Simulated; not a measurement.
# SbBa2O6H, r2SCAN: a self-consistent calculation at fixed positions

Program: an electronic-structure code (development build), plane waves with its own PAW datasets. The cell is a known structure type with other elements put in, at an estimated volume. It was generated, and needn't be a real material.

## Input

Lengths are in Å, energies in eV and positions fractional. Keys for the starting density, mixing and convergence are left out.

```yaml
crystal:
  lattice:
    - [0.0, 4.004248, 4.004248]
    - [4.004248, 0.0, 4.004248]
    - [4.004248, 4.004248, 0.0]
  atoms:
    - { symbol: Sb, position: [0.0, 0.0, 0.0] }
    - { symbol: Ba, position: [0.25, 0.25, 0.25] }
    - { symbol: Ba, position: [0.75, 0.75, 0.75] }
    - { symbol: O, position: [0.765, 0.235, 0.235] }
    - { symbol: O, position: [0.235, 0.765, 0.235] }
    - { symbol: O, position: [0.235, 0.765, 0.765] }
    - { symbol: O, position: [0.765, 0.235, 0.765] }
    - { symbol: O, position: [0.235, 0.235, 0.765] }
    - { symbol: O, position: [0.765, 0.765, 0.235] }
    - { symbol: H, position: [0.5, 0.5, 0.5] }
kpoints:
  mp_grid: { grid: [4, 4, 4], shift: [0.0, 0.0, 0.0] }
magnetization:
  spin_polarized: false
scf:
  occupations: { method: fermi_dirac }
  lower_state_search: "off"
hamiltonian:
  pseudopotentials: { kind: paw }
  xc: r2scan
basis:
  ecutwfc: 500
```

## Result

- Free energy: -21853.4917 eV per cell, -2185.3492 eV per atom (its zero depends on the PAW datasets)
- Energy extrapolated to zero smearing: -21853.3529 eV per cell
- Valence electrons: 72
- k-points at the start of the run: 8
- Spin: not polarised

Electrons near each atom are the smooth valence density's integral over a sphere (radii in Å: Sb 1.40, Ba 1.40, O 0.95, H 0.66). The spheres may overlap, only waves up to 11 Å⁻¹ are summed, and the values aren't ionic charges.

| Atom | Electrons |
|---|---|
| Sb 1 | 15.01 |
| Ba 2 | 7.41 |
| Ba 3 | 7.41 |
| O 4 | 5.70 |
| O 5 | 5.70 |
| O 6 | 5.70 |
| O 7 | 5.70 |
| O 8 | 5.70 |
| O 9 | 5.70 |
| H 10 | 0.26 |

Long-wave Fourier components of the smooth valence density, as its integral over the cell times exp(-iG·r), in electrons:

| h k l | d, Å | Re | Im |
|---|---|---|---|
| 0 0 1 | 4.624 | 13.7 | 0.00 |
| 0 1 0 | 4.624 | 13.7 | 0.00 |
| 1 0 0 | 4.624 | 13.7 | 0.00 |
| 1 1 1 | 4.624 | 13.7 | 0.00 |
| 0 1 1 | 4.004 | 11.2 | 0.00 |
| 1 0 1 | 4.004 | 11.2 | 0.00 |
| 1 1 0 | 4.004 | 11.2 | 0.00 |
| 1 2 1 | 2.831 | 6.46 | 0.00 |
| 2 1 1 | 2.831 | 6.46 | 0.00 |
| 0 1 -1 | 2.831 | 6.46 | 0.00 |
| 1 0 -1 | 2.831 | 6.46 | 0.00 |
| 1 1 2 | 2.831 | 6.46 | 0.00 |
| 1 -1 0 | 2.831 | 6.46 | 0.00 |
| 0 1 2 | 2.415 | 6.31 | 0.00 |

This state isn't known to be the ground state.
